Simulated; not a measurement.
# SrBi2O6, r2SCAN: a self-consistent calculation at fixed positions

Program: an electronic-structure code (development build), plane waves with its own PAW datasets. The cell is strained, with displaced atoms. It was generated, and needn't be a real material.

## Input

Lengths are in Å, energies in eV and positions fractional. Keys for the starting density, mixing and convergence are left out.

```yaml
crystal:
  lattice:
    - [2.895362, 4.969018, 0.025158]
    - [-2.763145, 4.892682, 0.091214]
    - [-0.063665, 0.064755, 5.482451]
  atoms:
    - { symbol: Sr, position: [0.990969, 0.010414, 0.000835] }
    - { symbol: Bi, position: [0.344347, 0.333625, 0.501017] }
    - { symbol: Bi, position: [0.661862, 0.663645, 0.50535] }
    - { symbol: O, position: [0.631334, 0.358012, 0.274284] }
    - { symbol: O, position: [0.988668, 0.639821, 0.296776] }
    - { symbol: O, position: [0.386233, 0.974347, 0.269134] }
    - { symbol: O, position: [0.007612, 0.362604, 0.735487] }
    - { symbol: O, position: [0.380469, 0.625932, 0.732617] }
    - { symbol: O, position: [0.613152, 0.009781, 0.728805] }
kpoints:
  mp_grid: { grid: [4, 4, 4], shift: [0.0, 0.5, 0.5] }
magnetization:
  spin_polarized: false
scf:
  occupations: { method: fermi_dirac }
  lower_state_search: "off"
hamiltonian:
  pseudopotentials: { kind: paw }
  xc: r2scan
basis:
  ecutwfc: 500
```

## Result

- Free energy: -31785.8479 eV per cell, -3531.7609 eV per atom (its zero depends on the PAW datasets)
- Energy extrapolated to zero smearing: -31785.8478 eV per cell
- Valence electrons: 76
- k-points at the start of the run: 32
- Spin: not polarised

Electrons near each atom are the smooth valence density's integral over a sphere (radii in Å: Sr 1.40, Bi 1.40, O 0.95). The spheres may overlap, only waves up to 11 Å⁻¹ are summed, and the values aren't ionic charges.

| Atom | Electrons |
|---|---|
| Sr 1 | 7.98 |
| Bi 2 | 12.87 |
| Bi 3 | 12.91 |
| O 4 | 5.63 |
| O 5 | 5.63 |
| O 6 | 5.61 |
| O 7 | 5.59 |
| O 8 | 5.62 |
| O 9 | 5.64 |

Long-wave Fourier components of the smooth valence density, as its integral over the cell times exp(-iG·r), in electrons:

| h k l | d, Å | Re | Im |
|---|---|---|---|
| 0 0 1 | 5.480 | -21.0 | 0.68 |
| 1 0 0 | 4.965 | -10.2 | 1.04 |
| 1 1 0 | 4.928 | -6.99 | -0.24 |
| 0 1 0 | 4.849 | -7.75 | -0.33 |
| 1 1 1 | 3.709 | 15.5 | -1.55 |
| 1 0 -1 | 3.695 | 14.8 | 0.12 |
| 0 1 1 | 3.691 | 16.9 | -1.67 |
| 1 0 1 | 3.663 | 16.5 | -0.47 |
| 1 1 -1 | 3.621 | 14.0 | -0.24 |
| 0 1 -1 | 3.575 | 14.5 | -0.15 |
| 2 1 0 | 2.875 | 6.52 | -0.15 |
| 1 -1 0 | 2.828 | 6.05 | 0.39 |
| 1 2 0 | 2.808 | 7.35 | -1.20 |
| 0 0 2 | 2.740 | -5.53 | 1.20 |

This state isn't known to be the ground state.
